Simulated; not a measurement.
# Lu3K3S6, r2SCAN: a self-consistent calculation at fixed positions

Program: an electronic-structure code (development build), plane waves with its own PAW datasets. The cell is a slab in vacuum. It was generated, and needn't be a real material.

## Input

Lengths are in Å, energies in eV and positions fractional. Keys for the starting density, mixing and convergence are left out.

```yaml
crystal:
  lattice:
    - [7.498542, 0.0, 0.0]
    - [1.0214, -3.702655, 0.0]
    - [0.0, 0.0, 25.94817689]
  atoms:
    - { symbol: Lu, position: [0.468751, 0.454568, 0.327576] }
    - { symbol: Lu, position: [0.453389, 0.004202, 0.46209735] }
    - { symbol: Lu, position: [0.370518, 0.539996, 0.58064836] }
    - { symbol: K, position: [0.90559, 0.696345, 0.38090155] }
    - { symbol: K, position: [0.894646, 0.301482, 0.51628637] }
    - { symbol: K, position: [0.856158, 0.749426, 0.6413173] }
    - { symbol: S, position: [0.62754, 0.357997, 0.40964148] }
    - { symbol: S, position: [0.570599, 0.868812, 0.54473044] }
    - { symbol: S, position: [0.496785, 0.495404, 0.672424] }
    - { symbol: S, position: [0.283272, 0.074188, 0.34821933] }
    - { symbol: S, position: [0.228701, 0.585445, 0.48571313] }
    - { symbol: S, position: [0.151612, 0.112298, 0.61007238] }
kpoints:
  mp_grid: { grid: [3, 5, 1], shift: [0.5, 0.0, 0.0] }
magnetization:
  spin_polarized: false
scf:
  occupations: { method: gaussian, width: 0.0441 }
  lower_state_search: "off"
hamiltonian:
  pseudopotentials: { kind: paw }
  xc: r2scan
efield:
  axis: 3
  dipole_correction: true
basis:
  ecutwfc: 500
```

## Result

- Free energy: -54310.4223 eV per cell, -4525.8685 eV per atom (its zero depends on the PAW datasets)
- Energy extrapolated to zero smearing: -54310.4166 eV per cell
- Valence electrons: 138
- k-points at the start of the run: 8
- Spin: not polarised

Electrons near each atom are the smooth valence density's integral over a sphere (radii in Å: Lu 1.40, K 1.40, S 1.32). The spheres may overlap, only waves up to 11 Å⁻¹ are summed, and the values aren't ionic charges.

| Atom | Electrons |
|---|---|
| Lu 1 | 23.08 |
| Lu 2 | 23.14 |
| Lu 3 | 23.11 |
| K 4 | 7.87 |
| K 5 | 7.88 |
| K 6 | 7.86 |
| S 7 | 5.60 |
| S 8 | 5.68 |
| S 9 | 5.10 |
| S 10 | 5.54 |
| S 11 | 5.50 |
| S 12 | 5.42 |

Long-wave Fourier components of the smooth valence density, as its integral over the cell times exp(-iG·r), in electrons:

| h k l | d, Å | Re | Im |
|---|---|---|---|
| 0 0 1 | 25.948 | -106 | -11.8 |
| 0 0 2 | 12.974 | 37.0 | 7.10 |
| 0 0 3 | 8.649 | 14.1 | 10.4 |
| 1 0 0 | 7.229 | -53.9 | -21.4 |
| 1 0 1 | 6.963 | 39.3 | 33.5 |
| 1 0 -1 | 6.963 | 39.2 | 1.61 |
| 0 0 4 | 6.487 | -19.7 | -20.9 |
| 1 0 2 | 6.315 | -15.9 | -23.9 |
| 1 0 -2 | 6.315 | -5.01 | 5.79 |
| 1 0 3 | 5.547 | 8.97 | 0.72 |
| 1 0 -3 | 5.547 | -19.0 | 2.93 |
| 0 0 5 | 5.190 | -1.87 | 10.2 |
| 1 0 4 | 4.828 | -18.2 | 14.3 |
| 1 0 -4 | 4.828 | 15.3 | -11.5 |

This state isn't known to be the ground state.
